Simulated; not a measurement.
# CoPtF6, PBE with spin-orbit coupling: a self-consistent calculation at fixed positions

Program: an electronic-structure code (development build), plane waves with its own PAW datasets. The cell is a known structure type with other elements put in, at an estimated volume. It was generated, and needn't be a real material.

## Input

Lengths are in Å, energies in eV and positions fractional. Keys for the starting density, mixing and convergence are left out.

```yaml
crystal:
  lattice:
    - [5.052292, 0.0, 0.0]
    - [-2.526146, 4.375417, 0.0]
    - [0.0, -2.916942, 4.785538]
  atoms:
    - { symbol: Co, position: [0.0, 0.0, 0.0], spin: 3, spin_axis: [0.0, -0.52047, 0.85388] }
    - { symbol: Pt, position: [0.5, 0.0, 0.5] }
    - { symbol: F, position: [0.2743, 0.1651, 0.7361] }
    - { symbol: F, position: [0.571, 0.8453, 0.7361] }
    - { symbol: F, position: [0.8908, 0.4618, 0.7361] }
    - { symbol: F, position: [0.7257, 0.8349, 0.2639] }
    - { symbol: F, position: [0.429, 0.1547, 0.2639] }
    - { symbol: F, position: [0.1092, 0.5382, 0.2639] }
kpoints:
  mp_grid: { grid: [4, 5, 4], shift: [0.0, 0.0, 0.0] }
magnetization:
  noncollinear: true
  spin_orbit: true
scf:
  occupations: { method: methfessel_paxton, width: 0.0153 }
hamiltonian:
  pseudopotentials: { kind: paw_fr }
  xc: pbe
basis:
  ecutwfc: 420
```

## Result

- Free energy: -22529.4197 eV per cell, -2816.1775 eV per atom (its zero depends on the PAW datasets)
- Energy extrapolated to zero smearing: -22529.4197 eV per cell
- Valence electrons: 77
- k-points at the start of the run: 42
- Spin: spinor wavefunctions
- Total spin moment of the cell: about (0.0, -3.0, 0.0) μB

Electrons near each atom are the smooth valence density's integral over a sphere (radii in Å: Co 1.39, Pt 1.40, F 0.96). The spheres may overlap, only waves up to 11 Å⁻¹ are summed, and the values aren't ionic charges. The spin moments are the program's own, under a smooth weight round each atom that overlaps its neighbours', so an atom can show some of a neighbour's spin and they needn't add up to the total.

| Atom | Electrons | Spin moment (x, y, z), μB |
|---|---|---|
| Co 1 | 15.78 | 0.06, -2.58, -0.02 |
| Pt 2 | 17.72 | -0.01, -0.04, 0.00 |
| F 3 | 6.71 | 0.00, -0.08, 0.00 |
| F 4 | 6.71 | 0.00, -0.08, 0.00 |
| F 5 | 6.71 | 0.00, -0.08, 0.00 |
| F 6 | 6.71 | 0.00, -0.08, 0.00 |
| F 7 | 6.71 | 0.00, -0.08, 0.00 |
| F 8 | 6.71 | 0.00, -0.08, 0.00 |

Long-wave Fourier components of the smooth valence density, as its integral over the cell times exp(-iG·r), in electrons:

| h k l | d, Å | Re | Im |
|---|---|---|---|
| 0 0 1 | 4.785 | -2.93 | 0.00 |
| 0 1 -1 | 4.185 | -2.72 | 0.00 |
| 1 0 0 | 4.185 | -2.72 | 0.00 |
| 1 -1 0 | 4.185 | -2.72 | 0.00 |
| 0 1 0 | 3.736 | 27.0 | 0.00 |
| 1 0 -1 | 3.736 | 27.0 | 0.00 |
| 1 -1 1 | 3.736 | 27.0 | 0.00 |
| 1 0 1 | 2.775 | 21.2 | 0.00 |
| 1 -1 -1 | 2.775 | 21.2 | 0.00 |
| 0 1 -2 | 2.775 | 21.2 | 0.00 |
| 1 1 -1 | 2.526 | 5.98 | 0.00 |
| 1 -2 1 | 2.526 | 5.98 | 0.00 |
| 2 -1 0 | 2.526 | 5.98 | 0.00 |
| 0 1 1 | 2.401 | 5.12 | 0.00 |

This state isn't known to be the ground state.
